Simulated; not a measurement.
# Pr4O4Te2, PBE: a self-consistent calculation at fixed positions

Program: an electronic-structure code (development build), plane waves with its own PAW datasets. The cell matches entry 1522147 of the Crystallography Open Database, at 1.003 times its volume per atom.

## Input

Lengths are in Å, energies in eV and positions fractional. Keys for the starting density, mixing and convergence are left out.

```yaml
crystal:
  lattice:
    - [0.0, 0.0, 12.87167016]
    - [4.0605124, 0.0, 0.0]
    - [0.0, 4.0605124, 0.0]
  atoms:
    - { symbol: Pr, position: [0.34094, 0.0, 0.0] }
    - { symbol: Pr, position: [0.84094, 0.5, 0.5] }
    - { symbol: Pr, position: [0.15906, 0.5, 0.5] }
    - { symbol: Pr, position: [0.65906, 0.0, 0.0] }
    - { symbol: O, position: [0.25, 0.5, 0.0] }
    - { symbol: O, position: [0.75, 0.0, 0.5] }
    - { symbol: O, position: [0.25, 0.0, 0.5] }
    - { symbol: O, position: [0.75, 0.5, 0.0] }
    - { symbol: Te, position: [0.0, 0.0, 0.0] }
    - { symbol: Te, position: [0.5, 0.5, 0.5] }
kpoints:
  mp_grid: { grid: [2, 5, 5], shift: [0.5, 0.5, 0.5] }
magnetization:
  spin_polarized: true
scf:
  occupations: { method: fermi_dirac }
hamiltonian:
  pseudopotentials: { kind: paw }
  xc: pbe
basis:
  ecutwfc: 420
```

## Result

- Free energy: -43986.9570 eV per cell, -4398.6957 eV per atom (its zero depends on the PAW datasets)
- Energy extrapolated to zero smearing: -43986.6416 eV per cell
- Valence electrons: 108
- k-points at the start of the run: 25 (the crystal's symmetry wasn't imposed)
- Spin: collinear
- Total spin moment of the cell: about 8.0 μB

Electrons near each atom are the smooth valence density's integral over a sphere (radii in Å: Pr 1.40, O 0.95, Te 1.40). The spheres may overlap, only waves up to 11 Å⁻¹ are summed, and the values aren't ionic charges. The spin moments are the program's own, from other spheres that don't overlap.

| Atom | Electrons | Spin moment, μB |
|---|---|---|
| Pr 1 | 10.48 | 1.89 |
| Pr 2 | 10.48 | 1.89 |
| Pr 3 | 10.48 | 1.89 |
| Pr 4 | 10.48 | 1.89 |
| O 5 | 5.70 | -0.05 |
| O 6 | 5.70 | -0.05 |
| O 7 | 5.70 | -0.05 |
| O 8 | 5.70 | -0.05 |
| Te 9 | 14.18 | -0.06 |
| Te 10 | 14.18 | -0.06 |

Long-wave Fourier components of the smooth valence density, as its integral over the cell times exp(-iG·r), in electrons:

| h k l | d, Å | Re | Im |
|---|---|---|---|
| 2 0 0 | 6.436 | -12.0 | 0.00 |
| 1 0 1 | 3.872 | 6.56 | 0.00 |
| 1 0 -1 | 3.872 | 6.63 | 0.00 |
| 1 1 0 | 3.872 | 6.60 | 0.00 |
| 1 -1 0 | 3.872 | 6.60 | 0.00 |
| 4 0 0 | 3.218 | 22.7 | 0.00 |
| 3 0 1 | 2.949 | 40.4 | 0.00 |
| 3 0 -1 | 2.949 | 40.4 | 0.00 |
| 3 1 0 | 2.949 | 40.4 | 0.00 |
| 3 -1 0 | 2.949 | 40.4 | 0.00 |
| 0 1 1 | 2.871 | 21.5 | 0.00 |
| 0 1 -1 | 2.871 | 21.5 | 0.00 |
| 2 1 1 | 2.622 | 25.3 | 0.00 |
| 2 1 -1 | 2.622 | 25.2 | 0.00 |

This state isn't known to be the ground state. An open f shell has many self-consistent states, and a run often ends in a higher one.
